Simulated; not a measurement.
# Na3Zn12As9, a composed functional: a self-consistent calculation at fixed positions

Program: an electronic-structure code (development build), plane waves with its own PAW datasets. The cell is a slab in vacuum. It was generated, and needn't be a real material.

## Input

Lengths are in Å, energies in eV and positions fractional. Keys for the starting density, mixing and convergence are left out.

```yaml
crystal:
  lattice:
    - [11.230415, 0.0, 0.0]
    - [-0.677508, -4.111293, 0.0]
    - [0.0, 0.0, 27.40765813]
  atoms:
    - { symbol: Na, position: [0.477643, 0.811893, 0.39105917] }
    - { symbol: Na, position: [0.455045, 0.237886, 0.52476365] }
    - { symbol: Na, position: [0.433069, 0.725845, 0.66548043] }
    - { symbol: Zn, position: [0.273729, 0.236648, 0.33501299] }
    - { symbol: Zn, position: [0.238942, 0.633608, 0.46868875] }
    - { symbol: Zn, position: [0.203819, 0.171431, 0.60205732] }
    - { symbol: Zn, position: [0.721756, 0.916462, 0.3101323] }
    - { symbol: Zn, position: [0.68708, 0.382028, 0.43806542] }
    - { symbol: Zn, position: [0.64168, 0.912378, 0.57213539] }
    - { symbol: Zn, position: [0.898128, 0.548743, 0.36768658] }
    - { symbol: Zn, position: [0.877293, 0.00597, 0.49873686] }
    - { symbol: Zn, position: [0.806713, 0.406451, 0.63491801] }
    - { symbol: Zn, position: [0.080654, 0.159724, 0.41603821] }
    - { symbol: Zn, position: [0.041779, 0.567441, 0.53531778] }
    - { symbol: Zn, position: [0.010595, 0.028515, 0.67870267] }
    - { symbol: As, position: [0.657898, 0.463473, 0.35481069] }
    - { symbol: As, position: [0.63345, 0.933007, 0.48192754] }
    - { symbol: As, position: [0.608071, 0.303734, 0.61951758] }
    - { symbol: As, position: [0.315462, 0.238717, 0.41463105] }
    - { symbol: As, position: [0.256399, 0.673347, 0.54886288] }
    - { symbol: As, position: [0.212184, 0.128268, 0.6898677] }
    - { symbol: As, position: [0.004005, 0.080359, 0.32476084] }
    - { symbol: As, position: [0.973472, 0.57485, 0.45785876] }
    - { symbol: As, position: [0.92455, 0.03434, 0.58373467] }
kpoints:
  mp_grid: { grid: [2, 5, 1], shift: [0.0, 0.0, 0.0] }
magnetization:
  spin_polarized: false
scf:
  occupations: { method: fermi_dirac, width: 0.028 }
  lower_state_search: "off"
hamiltonian:
  pseudopotentials: { kind: paw }
  xc:
    exchange: { pbe: { weight: 1.0, kappa: 0.989, mu: 0.2661 } }
    correlation: pbe
efield:
  axis: 3
  dipole_correction: true
basis:
  ecutwfc: 420
```

## Result

- Free energy: -88514.4071 eV per cell, -3688.1003 eV per atom (its zero depends on the PAW datasets)
- Energy extrapolated to zero smearing: -88514.3944 eV per cell
- Valence electrons: 306
- k-points at the start of the run: 6
- Spin: not polarised

Electrons near each atom are the smooth valence density's integral over a sphere (radii in Å: Na 1.40, Zn 1.40, As 1.40). The spheres may overlap, only waves up to 11 Å⁻¹ are summed, and the values aren't ionic charges.

| Atom | Electrons |
|---|---|
| Na 1 | 8.30 |
| Na 2 | 8.25 |
| Na 3 | 8.16 |
| Zn 4 | 11.08 |
| Zn 5 | 11.34 |
| Zn 6 | 11.17 |
| Zn 7 | 11.07 |
| Zn 8 | 11.40 |
| Zn 9 | 11.40 |
| Zn 10 | 11.11 |
| Zn 11 | 11.24 |
| Zn 12 | 11.17 |
| Zn 13 | 11.17 |
| Zn 14 | 11.38 |
| Zn 15 | 11.09 |
| As 16 | 14.19 |
| As 17 | 14.23 |
| As 18 | 14.30 |
| As 19 | 14.22 |
| As 20 | 14.29 |
| As 21 | 13.97 |
| As 22 | 13.84 |
| As 23 | 14.29 |
| As 24 | 14.07 |

Long-wave Fourier components of the smooth valence density, as its integral over the cell times exp(-iG·r), in electrons:

| h k l | d, Å | Re | Im |
|---|---|---|---|
| 0 0 1 | 27.408 | -230 | -7.27 |
| 0 0 2 | 13.704 | 70.9 | 8.78 |
| 1 0 0 | 11.081 | 28.2 | 5.00 |
| 1 0 1 | 10.273 | -2.82 | -4.76 |
| 1 0 -1 | 10.273 | -34.2 | -5.35 |
| 0 0 3 | 9.136 | 41.3 | -3.51 |
| 1 0 2 | 8.617 | -5.44 | 2.85 |
| 1 0 -2 | 8.617 | 8.14 | 2.34 |
| 1 0 3 | 7.049 | -13.2 | 4.39 |
| 1 0 -3 | 7.049 | 19.3 | 4.86 |
| 0 0 4 | 6.852 | -45.9 | -3.24 |
| 1 0 4 | 5.828 | 29.2 | -12.5 |
| 1 0 -4 | 5.828 | -12.9 | -9.09 |
| 2 0 0 | 5.540 | -13.3 | -20.7 |

This state isn't known to be the ground state.
